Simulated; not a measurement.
# PbCs2Cl6, PBEsol: a self-consistent calculation at fixed positions

Program: an electronic-structure code (development build), plane waves with its own PAW datasets. The cell matches entry 1010403 of the Crystallography Open Database, at 1.022 times its volume per atom.

## Input

Lengths are in Å, energies in eV and positions fractional. Keys for the starting density, mixing and convergence are left out.

```yaml
crystal:
  lattice:
    - [0.0, 5.245917, 5.245917]
    - [5.245917, 0.0, 5.245917]
    - [5.245917, 5.245917, 0.0]
  atoms:
    - { symbol: Pb, position: [0.0, 0.0, 0.0] }
    - { symbol: Cs, position: [0.25, 0.25, 0.25] }
    - { symbol: Cs, position: [0.75, 0.75, 0.75] }
    - { symbol: Cl, position: [0.76, 0.24, 0.24] }
    - { symbol: Cl, position: [0.24, 0.76, 0.24] }
    - { symbol: Cl, position: [0.24, 0.76, 0.76] }
    - { symbol: Cl, position: [0.76, 0.24, 0.76] }
    - { symbol: Cl, position: [0.24, 0.24, 0.76] }
    - { symbol: Cl, position: [0.76, 0.76, 0.24] }
kpoints:
  mp_grid: { grid: [3, 3, 3], shift: [0.0, 0.0, 0.0] }
magnetization:
  spin_polarized: false
scf:
  occupations: { method: fermi_dirac, width: 0.1324 }
  lower_state_search: "off"
hamiltonian:
  pseudopotentials: { kind: paw }
  xc: pbesol
basis:
  ecutwfc: 420
```

## Result

- Free energy: -29303.5231 eV per cell, -3255.9470 eV per atom (its zero depends on the PAW datasets)
- Energy extrapolated to zero smearing: -29303.5219 eV per cell
- Valence electrons: 74
- k-points at the start of the run: 4
- Spin: not polarised

Electrons near each atom are the smooth valence density's integral over a sphere (radii in Å: Pb 1.40, Cs 1.40, Cl 1.28). The spheres may overlap, only waves up to 11 Å⁻¹ are summed, and the values aren't ionic charges.

| Atom | Electrons |
|---|---|
| Pb 1 | 12.04 |
| Cs 2 | 6.67 |
| Cs 3 | 6.67 |
| Cl 4 | 6.17 |
| Cl 5 | 6.17 |
| Cl 6 | 6.17 |
| Cl 7 | 6.17 |
| Cl 8 | 6.17 |
| Cl 9 | 6.17 |

Long-wave Fourier components of the smooth valence density, as its integral over the cell times exp(-iG·r), in electrons:

| h k l | d, Å | Re | Im |
|---|---|---|---|
| 0 0 1 | 6.058 | 13.8 | 0.00 |
| 0 1 0 | 6.058 | 13.8 | 0.00 |
| 1 0 0 | 6.058 | 13.8 | 0.00 |
| 1 1 1 | 6.058 | 13.8 | 0.00 |
| 0 1 1 | 5.246 | 10.2 | 0.00 |
| 1 0 1 | 5.246 | 10.2 | 0.00 |
| 1 1 0 | 5.246 | 10.2 | 0.00 |
| 1 -1 0 | 3.709 | 8.46 | 0.00 |
| 0 1 -1 | 3.709 | 8.46 | 0.00 |
| 1 0 -1 | 3.709 | 8.46 | 0.00 |
| 1 1 2 | 3.709 | 8.46 | 0.00 |
| 1 2 1 | 3.709 | 8.46 | 0.00 |
| 2 1 1 | 3.709 | 8.46 | 0.00 |
| 0 2 1 | 3.163 | 7.29 | 0.00 |

This state isn't known to be the ground state.
